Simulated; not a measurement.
# Pd4Ge4Ir4, r2SCAN: a self-consistent calculation at fixed positions

Program: an electronic-structure code (development build), plane waves with its own PAW datasets. The cell is a known structure type with other elements put in, at an estimated volume. It was generated, and needn't be a real material.

## Input

Lengths are in Å, energies in eV and positions fractional. Keys for the starting density, mixing and convergence are left out.

```yaml
crystal:
  lattice:
    - [6.346429, 0.0, 0.0]
    - [0.0, 4.096575, 0.0]
    - [0.0, 0.0, 7.043643]
  atoms:
    - { symbol: Pd, position: [0.302, 0.25, 0.4256] }
    - { symbol: Pd, position: [0.198, 0.75, 0.9256] }
    - { symbol: Pd, position: [0.802, 0.25, 0.0744] }
    - { symbol: Pd, position: [0.698, 0.75, 0.5744] }
    - { symbol: Ge, position: [0.708, 0.25, 0.436] }
    - { symbol: Ge, position: [0.792, 0.75, 0.936] }
    - { symbol: Ge, position: [0.208, 0.25, 0.064] }
    - { symbol: Ge, position: [0.292, 0.75, 0.564] }
    - { symbol: Ir, position: [0.987, 0.25, 0.697] }
    - { symbol: Ir, position: [0.513, 0.75, 0.197] }
    - { symbol: Ir, position: [0.487, 0.25, 0.803] }
    - { symbol: Ir, position: [0.013, 0.75, 0.303] }
kpoints:
  mp_grid: { grid: [3, 5, 3], shift: [0.0, 0.5, 0.0] }
magnetization:
  spin_polarized: false
scf:
  occupations: { method: fermi_dirac }
  lower_state_search: "off"
hamiltonian:
  pseudopotentials: { kind: paw }
  xc: r2scan
basis:
  ecutwfc: 500
```

## Result

- Free energy: -92947.4958 eV per cell, -7745.6246 eV per atom (its zero depends on the PAW datasets)
- Energy extrapolated to zero smearing: -92947.3887 eV per cell
- Valence electrons: 196
- k-points at the start of the run: 12
- Spin: not polarised

Electrons near each atom are the smooth valence density's integral over a sphere (radii in Å: Pd 1.40, Ge 1.40, Ir 1.40). The spheres may overlap, only waves up to 11 Å⁻¹ are summed, and the values aren't ionic charges.

| Atom | Electrons |
|---|---|
| Pd 1 | 17.73 |
| Pd 2 | 17.73 |
| Pd 3 | 17.73 |
| Pd 4 | 17.73 |
| Ge 5 | 13.41 |
| Ge 6 | 13.41 |
| Ge 7 | 13.41 |
| Ge 8 | 13.41 |
| Ir 9 | 15.82 |
| Ir 10 | 15.82 |
| Ir 11 | 15.82 |
| Ir 12 | 15.82 |

Long-wave Fourier components of the smooth valence density, as its integral over the cell times exp(-iG·r), in electrons:

| h k l | d, Å | Re | Im |
|---|---|---|---|
| 1 0 1 | 4.715 | 10.6 | 0.00 |
| 1 0 -1 | 4.715 | 10.6 | 0.00 |
| 0 1 1 | 3.541 | 3.49 | 0.00 |
| 0 1 -1 | 3.541 | -3.49 | 0.00 |
| 0 0 2 | 3.522 | 24.0 | 0.00 |
| 2 0 0 | 3.173 | -31.3 | 0.00 |
| 1 1 1 | 3.092 | 4.45 | 0.00 |
| 1 1 -1 | 3.092 | 4.45 | 0.00 |
| 1 -1 1 | 3.092 | -4.45 | 0.00 |
| 1 -1 -1 | 3.092 | -4.45 | 0.00 |
| 1 0 2 | 3.079 | 11.1 | 0.00 |
| 1 0 -2 | 3.079 | -11.1 | 0.00 |
| 2 0 1 | 2.893 | -1.10 | 0.00 |
| 2 0 -1 | 2.893 | 1.10 | 0.00 |

This state isn't known to be the ground state.
